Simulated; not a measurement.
# ScGaNi2, HSE06: a self-consistent calculation at fixed positions

Program: an electronic-structure code (development build), plane waves with its own PAW datasets. The cell is strained, with displaced atoms. It was generated, and needn't be a real material.

## Input

Lengths are in Å, energies in eV and positions fractional. Keys for the starting density, mixing and convergence are left out.

```yaml
crystal:
  lattice:
    - [-0.031872, 3.013615, 3.048196]
    - [3.095088, -0.010099, 3.026423]
    - [3.121081, 3.017836, -0.036092]
  atoms:
    - { symbol: Sc, position: [0.51421, 0.483293, 0.482825] }
    - { symbol: Ga, position: [0.947419, 0.045448, 0.036408] }
    - { symbol: Ni, position: [0.241991, 0.222263, 0.251185], spin: 2.0 }
    - { symbol: Ni, position: [0.736874, 0.778482, 0.74118], spin: -2.0 }
kpoints:
  mp_grid: { grid: [5, 5, 5], shift: [0, 0, 0] }
magnetization:
  spin_polarized: true
scf:
  occupations: { method: fermi_dirac, width: 0.0128 }
hamiltonian:
  pseudopotentials: { kind: paw }
  xc: hse06
basis:
  ecutwfc: 420
```

## Result

- Free energy: -17596.8990 eV per cell, -4399.2248 eV per atom (its zero depends on the PAW datasets)
- Energy extrapolated to zero smearing: -17596.8988 eV per cell
- Valence electrons: 60
- k-points at the start of the run: 63
- Spin: collinear
- Total spin moment of the cell: about 1.1 μB

Electrons near each atom are the smooth valence density's integral over a sphere (radii in Å: Sc 1.40, Ga 1.40, Ni 1.38). The spheres may overlap, only waves up to 11 Å⁻¹ are summed, and the values aren't ionic charges. The spin moments are the program's own, from other spheres that don't overlap.

| Atom | Electrons | Spin moment, μB |
|---|---|---|
| Sc 1 | 9.73 | -0.07 |
| Ga 2 | 12.24 | 0.03 |
| Ni 3 | 17.71 | 0.69 |
| Ni 4 | 17.70 | 0.71 |

Long-wave Fourier components of the smooth valence density, as the integral over the cell of the density times exp(-iG·r), in electrons:

| h k l | d, Å | Re | Im |
|---|---|---|---|
| 0 0 1 | 3.565 | 1.59 | -3.06 |
| 1 0 0 | 3.558 | 1.76 | 3.84 |
| 0 1 0 | 3.526 | 7.56 | -3.56 |
| 1 1 1 | 3.510 | -1.14 | -3.02 |
| 0 1 1 | 3.124 | -13.1 | -3.81 |
| 1 1 0 | 3.055 | -11.6 | -1.23 |
| 1 0 1 | 3.021 | -11.9 | -1.44 |
| 1 0 -1 | 2.205 | 33.4 | 4.01 |
| 1 -1 0 | 2.174 | 32.3 | 4.91 |
| 1 1 2 | 2.169 | 33.2 | 0.58 |
| 1 2 1 | 2.164 | 32.0 | -0.49 |
| 0 1 -1 | 2.153 | 33.5 | -1.01 |
| 2 1 1 | 2.143 | 33.4 | 4.61 |
| 1 -1 -1 | 1.884 | 4.02 | 6.20 |

This state isn't known to be the ground state.
